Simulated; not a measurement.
# C2OH5, PBE: a self-consistent calculation at fixed positions

Program: an electronic-structure code (development build), plane waves with its own PAW datasets. The system is an isolated atom, molecule or cluster in a periodic box.

## Input

Lengths are in Å, energies in eV and positions fractional. Keys for the starting density, mixing and convergence are left out.

```yaml
crystal:
  lattice:
    - [12.108971, 0.0, 0.0]
    - [0.0, 11.977479, 0.0]
    - [0.0, 0.0, 11.503409]
  atoms:
    - { symbol: C, position: [0.448770225, 0.527536021, 0.40841206], spin: 1.0 }
    - { symbol: C, position: [0.51977672, 0.451318335, 0.481105201], spin: 0.0 }
    - { symbol: O, position: [0.580903272, 0.513182845, 0.55872856], spin: 0.0 }
    - { symbol: H, position: [0.490775587, 0.604367995, 0.397291198], spin: 0.0 }
    - { symbol: H, position: [0.370445007, 0.541226665, 0.4577918], spin: 0.0 }
    - { symbol: H, position: [0.575695071, 0.403646772, 0.427700654], spin: 0.0 }
    - { symbol: H, position: [0.464571722, 0.395632005, 0.529250638], spin: 0.0 }
    - { symbol: H, position: [0.629554993, 0.459363188, 0.602708802], spin: 0.0 }
kpoints:
  mp_grid: { grid: [1, 1, 1], shift: [0.0, 0.0, 0.0] }
magnetization:
  spin_polarized: true
scf:
  occupations: { method: fermi_dirac }
hamiltonian:
  pseudopotentials: { kind: paw }
  xc: pbe
basis:
  ecutwfc: 420
```

## Result

- Free energy: -1146.4372 eV per cell, -143.3046 eV per atom (its zero depends on the PAW datasets)
- Energy extrapolated to zero smearing: -1146.4371 eV per cell
- Valence electrons: 19
- k-points at the start of the run: 1
- Spin: collinear
- Total spin moment of the cell: about 1.0 μB

Electrons near each atom are the smooth valence density's integral over a sphere (radii in Å: C 1.06, O 0.95, H 0.66). The spheres may overlap, only waves up to 11 Å⁻¹ are summed, and the values aren't ionic charges. The spin moments are the program's own, from other spheres that don't overlap.

| Atom | Electrons | Spin moment, μB |
|---|---|---|
| C 1 | 4.26 | 0.16 |
| C 2 | 4.95 | 0.00 |
| O 3 | 5.97 | 0.01 |
| H 4 | 0.91 | 0.00 |
| H 5 | 0.84 | 0.00 |
| H 6 | 0.91 | 0.01 |
| H 7 | 0.89 | 0.00 |
| H 8 | 0.95 | 0.00 |

Long-wave Fourier components of the smooth valence density, as its integral over the cell times exp(-iG·r), in electrons:

| h k l | d, Å | Re | Im |
|---|---|---|---|
| 1 0 0 | 12.109 | -16.8 | 2.25 |
| 0 1 0 | 11.977 | -17.6 | -0.42 |
| 0 0 1 | 11.503 | -16.8 | -0.98 |
| 1 1 0 | 8.515 | 16.0 | -1.72 |
| 1 -1 0 | 8.515 | 15.0 | -2.64 |
| 1 0 1 | 8.340 | 12.9 | -1.03 |
| 1 0 -1 | 8.340 | 16.8 | -3.20 |
| 0 1 1 | 8.297 | 15.9 | 1.31 |
| 0 1 -1 | 8.297 | 15.2 | -0.17 |
| 1 1 1 | 6.844 | -12.6 | 0.25 |
| 1 1 -1 | 6.844 | -15.7 | 2.64 |
| 1 -1 1 | 6.844 | -11.0 | 2.13 |
| 1 -1 -1 | 6.844 | -15.6 | 3.18 |
| 2 0 0 | 6.054 | 11.3 | -3.67 |

This state isn't known to be the ground state.
